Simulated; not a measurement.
# MgTe2, r2SCAN: a self-consistent calculation at fixed positions

Program: an electronic-structure code (development build), plane waves with its own PAW datasets. The cell is a crystal's, with a point defect. It was generated, and needn't be a real material.

## Input

Lengths are in Å, energies in eV and positions fractional. Keys for the starting density, mixing and convergence are left out.

```yaml
crystal:
  lattice:
    - [2.208811, 3.860957, 0.117904]
    - [-2.141686, 3.822203, 0.018565]
    - [0.161095, 0.127773, 6.9718]
  atoms:
    - { symbol: Mg, position: [0.6528, 0.617335, 0.484876] }
    - { symbol: Te, position: [0.35205, 0.359508, 0.369768] }
    - { symbol: Te, position: [0.678226, 0.702749, 0.879468] }
kpoints:
  mp_grid: { grid: [5, 5, 3], shift: [0.5, 0.5, 0.0] }
magnetization:
  spin_polarized: false
scf:
  occupations: { method: fermi_dirac }
  lower_state_search: "off"
hamiltonian:
  pseudopotentials: { kind: paw }
  xc: r2scan
basis:
  ecutwfc: 500
```

## Result

- Free energy: -15915.5980 eV per cell, -5305.1993 eV per atom (its zero depends on the PAW datasets)
- Energy extrapolated to zero smearing: -15915.5268 eV per cell
- Valence electrons: 42
- k-points at the start of the run: 38
- Spin: not polarised

Electrons near each atom are the smooth valence density's integral over a sphere (radii in Å: Mg 1.40, Te 1.40). The spheres may overlap, only waves up to 11 Å⁻¹ are summed, and the values aren't ionic charges.

| Atom | Electrons |
|---|---|
| Mg 1 | 9.16 |
| Te 2 | 14.24 |
| Te 3 | 13.86 |

Long-wave Fourier components of the smooth valence density, as its integral over the cell times exp(-iG·r), in electrons:

| h k l | d, Å | Re | Im |
|---|---|---|---|
| 0 0 1 | 6.963 | -8.44 | -1.52 |
| 1 1 0 | 3.839 | -11.9 | -4.30 |
| 1 0 0 | 3.809 | -16.0 | 7.34 |
| 0 1 0 | 3.756 | -16.0 | 7.14 |
| 0 0 2 | 3.482 | 7.26 | 22.4 |
| 1 0 1 | 3.426 | -6.65 | 8.29 |
| 1 1 1 | 3.414 | 8.68 | -8.05 |
| 0 1 -1 | 3.337 | 19.8 | 4.34 |
| 1 1 -1 | 3.313 | -14.1 | -1.29 |
| 0 1 1 | 3.276 | -4.12 | 10.6 |
| 1 0 -1 | 3.264 | 16.7 | 4.34 |
| 1 0 2 | 2.647 | -5.40 | -3.10 |
| 1 1 2 | 2.626 | -2.25 | -15.3 |
| 0 1 -2 | 2.582 | -2.42 | 13.6 |

This state isn't known to be the ground state.
